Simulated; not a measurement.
# NiSb, r2SCAN +U: a self-consistent calculation at fixed positions

Program: an electronic-structure code (development build), plane waves with its own PAW datasets. The cell is a known structure type with other elements put in, at an estimated volume. It was generated, and needn't be a real material.

## Input

Lengths are in Å, energies in eV and positions fractional. Keys for the starting density, mixing and convergence are left out.

```yaml
crystal:
  lattice:
    - [0.0, 2.6780882, 2.6780882]
    - [2.6780882, 0.0, 2.6780882]
    - [2.6780882, 2.6780882, 0.0]
  atoms:
    - { symbol: Ni, position: [0.0, 0.0, 0.0], spin: 3.0 }
    - { symbol: Sb, position: [0.5, 0.5, 0.5] }
kpoints:
  mp_grid: { grid: [6, 6, 6], shift: [0.0, 0.0, 0.0] }
magnetization:
  spin_polarized: true
scf:
  occupations: { method: fermi_dirac }
hamiltonian:
  pseudopotentials: { kind: paw }
  xc: r2scan
  hubbard:
    projectors: all-electron-ortho-atomic
    sites: [{ species: Ni, l: d, u_eff: 5.96 }]
basis:
  ecutwfc: 500
```

## Result

- Free energy: -12342.2033 eV per cell, -6171.1016 eV per atom (its zero depends on the PAW datasets)
- Energy extrapolated to zero smearing: -12342.1867 eV per cell
- Valence electrons: 33
- k-points at the start of the run: 112 (the crystal's symmetry wasn't imposed)
- Spin: collinear
- Total spin moment of the cell: about 0.6 μB

Electrons near each atom are the smooth valence density's integral over a sphere (radii in Å: Ni 1.38, Sb 1.40). The spheres may overlap, only waves up to 11 Å⁻¹ are summed, and the values aren't ionic charges. The spin moments are the program's own, from other spheres that don't overlap.

| Atom | Electrons | Spin moment, μB |
|---|---|---|
| Ni 1 | 17.57 | 0.88 |
| Sb 2 | 13.17 | -0.13 |

Eigenvalues of the Hubbard occupation matrices (spin up; spin down):

- Ni 1 3d: 0.93 0.96 0.98 0.99 0.99; 0.12 0.89 0.98 0.99 0.99

Long-wave Fourier components of the smooth valence density, as its integral over the cell times exp(-iG·r), in electrons:

| h k l | d, Å | Re | Im |
|---|---|---|---|
| 0 0 1 | 3.092 | 4.75 | 0.00 |
| 0 1 0 | 3.092 | 4.75 | 0.00 |
| 1 0 0 | 3.092 | 4.75 | 0.00 |
| 1 1 1 | 3.092 | 4.75 | 0.00 |
| 0 1 1 | 2.678 | 20.9 | 0.00 |
| 1 0 1 | 2.678 | 20.8 | 0.00 |
| 1 1 0 | 2.678 | 20.8 | 0.00 |
| 1 2 1 | 1.894 | 15.6 | 0.00 |
| 2 1 1 | 1.894 | 15.5 | 0.00 |
| 0 1 -1 | 1.894 | 15.5 | 0.00 |
| 1 0 -1 | 1.894 | 15.6 | 0.00 |
| 1 1 2 | 1.894 | 15.6 | 0.00 |
| 1 -1 0 | 1.894 | 15.6 | 0.00 |
| 0 1 2 | 1.615 | 4.31 | 0.00 |

This state isn't known to be the ground state.
